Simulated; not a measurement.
# CsP4Sb3, r2SCAN: a self-consistent calculation at fixed positions

Program: an electronic-structure code (development build), plane waves with its own PAW datasets. The cell is a known structure type with other elements put in, at an estimated volume. It was generated, and needn't be a real material.

## Input

Lengths are in Å, energies in eV and positions fractional. Keys for the starting density, mixing and convergence are left out.

```yaml
crystal:
  lattice:
    - [4.461241, 0.0, 0.0]
    - [0.0, 4.461241, 0.0]
    - [0.0, 0.0, 10.696469]
  atoms:
    - { symbol: Cs, position: [0.0, 0.0, 0.5] }
    - { symbol: P, position: [0.0, 0.5, 0.16323] }
    - { symbol: P, position: [0.5, 0.0, 0.16323] }
    - { symbol: P, position: [0.0, 0.5, 0.83677] }
    - { symbol: P, position: [0.5, 0.0, 0.83677] }
    - { symbol: Sb, position: [0.5, 0.5, 0.3015] }
    - { symbol: Sb, position: [0.5, 0.5, 0.6985] }
    - { symbol: Sb, position: [0.0, 0.0, 0.0] }
kpoints:
  mp_grid: { grid: [4, 4, 2], shift: [0.5, 0.5, 0.0] }
magnetization:
  spin_polarized: false
scf:
  occupations: { method: fermi_dirac }
  lower_state_search: "off"
hamiltonian:
  pseudopotentials: { kind: paw }
  xc: r2scan
basis:
  ecutwfc: 500
```

## Result

- Free energy: -28217.0636 eV per cell, -3527.1329 eV per atom (its zero depends on the PAW datasets)
- Energy extrapolated to zero smearing: -28217.0036 eV per cell
- Valence electrons: 74
- k-points at the start of the run: 6
- Spin: not polarised

Electrons near each atom are the smooth valence density's integral over a sphere (radii in Å: Cs 1.40, P 1.39, Sb 1.40). The spheres may overlap, only waves up to 11 Å⁻¹ are summed, and the values aren't ionic charges.

| Atom | Electrons |
|---|---|
| Cs 1 | 6.69 |
| P 2 | 4.32 |
| P 3 | 4.32 |
| P 4 | 4.32 |
| P 5 | 4.32 |
| Sb 6 | 13.11 |
| Sb 7 | 13.11 |
| Sb 8 | 12.99 |

Long-wave Fourier components of the smooth valence density, as its integral over the cell times exp(-iG·r), in electrons:

| h k l | d, Å | Re | Im |
|---|---|---|---|
| 0 0 1 | 10.697 | 6.73 | 0.00 |
| 0 0 2 | 5.348 | -8.17 | 0.00 |
| 0 1 0 | 4.461 | -6.22 | 0.00 |
| 1 0 0 | 4.461 | -6.22 | 0.00 |
| 0 1 1 | 4.117 | 13.3 | 0.00 |
| 0 1 -1 | 4.117 | 13.3 | 0.00 |
| 1 0 1 | 4.117 | 13.3 | 0.00 |
| 1 0 -1 | 4.117 | 13.3 | 0.00 |
| 0 0 3 | 3.566 | 13.1 | 0.00 |
| 0 1 2 | 3.426 | 29.0 | 0.00 |
| 0 1 -2 | 3.426 | 29.0 | 0.00 |
| 1 0 2 | 3.426 | 29.0 | 0.00 |
| 1 0 -2 | 3.426 | 29.0 | 0.00 |
| 1 1 0 | 3.155 | 23.1 | 0.00 |

This state isn't known to be the ground state.
